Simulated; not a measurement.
# SnTe, PBE: a self-consistent calculation at fixed positions

Program: an electronic-structure code (development build), plane waves with its own PAW datasets. The cell is a known structure type with other elements put in, at an estimated volume. It was generated, and needn't be a real material.

## Input

Lengths are in Å, energies in eV and positions fractional. Keys for the starting density, mixing and convergence are left out.

```yaml
crystal:
  lattice:
    - [0.0, 3.062685, 3.062685]
    - [3.062685, 0.0, 3.062685]
    - [3.062685, 3.062685, 0.0]
  atoms:
    - { symbol: Sn, position: [0.0, 0.0, 0.0] }
    - { symbol: Te, position: [0.5, 0.5, 0.5] }
kpoints:
  mp_grid: { grid: [5, 5, 5], shift: [0.0, 0.0, 0.0] }
magnetization:
  spin_polarized: false
scf:
  occupations: { method: fermi_dirac, width: 0.0717 }
  lower_state_search: "off"
hamiltonian:
  pseudopotentials: { kind: paw }
  xc: pbe
basis:
  ecutwfc: 420
```

## Result

- Free energy: -13004.5844 eV per cell, -6502.2922 eV per atom (its zero depends on the PAW datasets)
- Energy extrapolated to zero smearing: -13004.5837 eV per cell
- Valence electrons: 30
- k-points at the start of the run: 10
- Spin: not polarised

Electrons near each atom are the smooth valence density's integral over a sphere (radii in Å: Sn 1.40, Te 1.40). The spheres may overlap, only waves up to 11 Å⁻¹ are summed, and the values aren't ionic charges.

| Atom | Electrons |
|---|---|
| Sn 1 | 12.14 |
| Te 2 | 14.16 |

Long-wave Fourier components of the smooth valence density, as its integral over the cell times exp(-iG·r), in electrons:

| h k l | d, Å | Re | Im |
|---|---|---|---|
| 0 1 0 | 3.537 | -1.48 | 0.00 |
| 1 0 0 | 3.537 | -1.48 | 0.00 |
| 1 1 1 | 3.537 | -1.48 | 0.00 |
| 0 0 1 | 3.537 | -1.48 | 0.00 |
| 0 1 1 | 3.063 | 17.8 | 0.00 |
| 1 0 1 | 3.063 | 17.8 | 0.00 |
| 1 1 0 | 3.063 | 17.8 | 0.00 |
| 1 1 2 | 2.166 | 12.4 | 0.00 |
| 1 2 1 | 2.166 | 12.4 | 0.00 |
| 1 -1 0 | 2.166 | 12.4 | 0.00 |
| 2 1 1 | 2.166 | 12.4 | 0.00 |
| 0 1 -1 | 2.166 | 12.4 | 0.00 |
| 1 0 -1 | 2.166 | 12.4 | 0.00 |
| 2 2 1 | 1.847 | -0.65 | 0.00 |

This state isn't known to be the ground state.
